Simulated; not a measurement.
# Zn3Ta, PBE with spin-orbit coupling: a self-consistent calculation at fixed positions

Program: an electronic-structure code (development build), plane waves with its own PAW datasets. The cell is a known structure type with other elements put in, then strained and with its atoms displaced. It was generated, and needn't be a real material.

## Input

Lengths are in Å, energies in eV and positions fractional. Keys for the starting density, mixing and convergence are left out.

```yaml
crystal:
  lattice:
    - [3.949985, 0.128558, -0.031286]
    - [0.128558, 3.843382, 0.010874]
    - [-0.031286, 0.010874, 3.940792]
  atoms:
    - { symbol: Zn, position: [0.046758, 0.490377, 0.515169] }
    - { symbol: Zn, position: [0.511331, 0.045353, 0.469057] }
    - { symbol: Zn, position: [0.503112, 0.531048, 0.98514] }
    - { symbol: Ta, position: [0.01565, 0.006181, 0.975503] }
kpoints:
  mp_grid: { grid: [5, 5, 5], shift: [0.5, 0.0, 0.0] }
magnetization:
  noncollinear: true
  spin_orbit: true
scf:
  occupations: { method: fermi_dirac }
hamiltonian:
  pseudopotentials: { kind: paw_fr }
  xc: pbe
basis:
  ecutwfc: 420
```

## Result

- Free energy: -19912.0226 eV per cell, -4978.0056 eV per atom (its zero depends on the PAW datasets)
- Energy extrapolated to zero smearing: -19912.0027 eV per cell
- Valence electrons: 49
- k-points at the start of the run: 63
- Spin: spinor wavefunctions, with every site's spin moment under 0.01 μB

Electrons near each atom are the smooth valence density's integral over a sphere (radii in Å: Zn 1.40, Ta 1.40). The spheres may overlap, only waves up to 11 Å⁻¹ are summed, and the values aren't ionic charges.

| Atom | Electrons |
|---|---|
| Zn 1 | 11.61 |
| Zn 2 | 11.53 |
| Zn 3 | 11.59 |
| Ta 4 | 11.16 |

Long-wave Fourier components of the smooth valence density, as its integral over the cell times exp(-iG·r), in electrons:

| h k l | d, Å | Re | Im |
|---|---|---|---|
| 1 0 0 | 3.943 | -1.45 | -2.76 |
| 0 0 1 | 3.940 | -0.95 | 1.28 |
| 0 1 0 | 3.837 | -1.31 | -1.73 |
| 1 1 0 | 2.845 | -1.61 | 2.16 |
| 1 0 -1 | 2.810 | -2.43 | -1.13 |
| 1 0 1 | 2.765 | -1.66 | 3.79 |
| 0 1 1 | 2.758 | -2.19 | 1.95 |
| 0 1 -1 | 2.740 | -1.22 | 6.13 |
| 1 -1 0 | 2.663 | -1.83 | 2.11 |
| 1 1 -1 | 2.314 | 24.2 | -8.15 |
| 1 1 1 | 2.299 | 25.2 | -4.21 |
| 1 -1 -1 | 2.223 | 24.5 | -1.94 |
| 1 -1 1 | 2.191 | 23.0 | 1.94 |
| 2 0 0 | 1.972 | 20.9 | -5.26 |

This state isn't known to be the ground state.
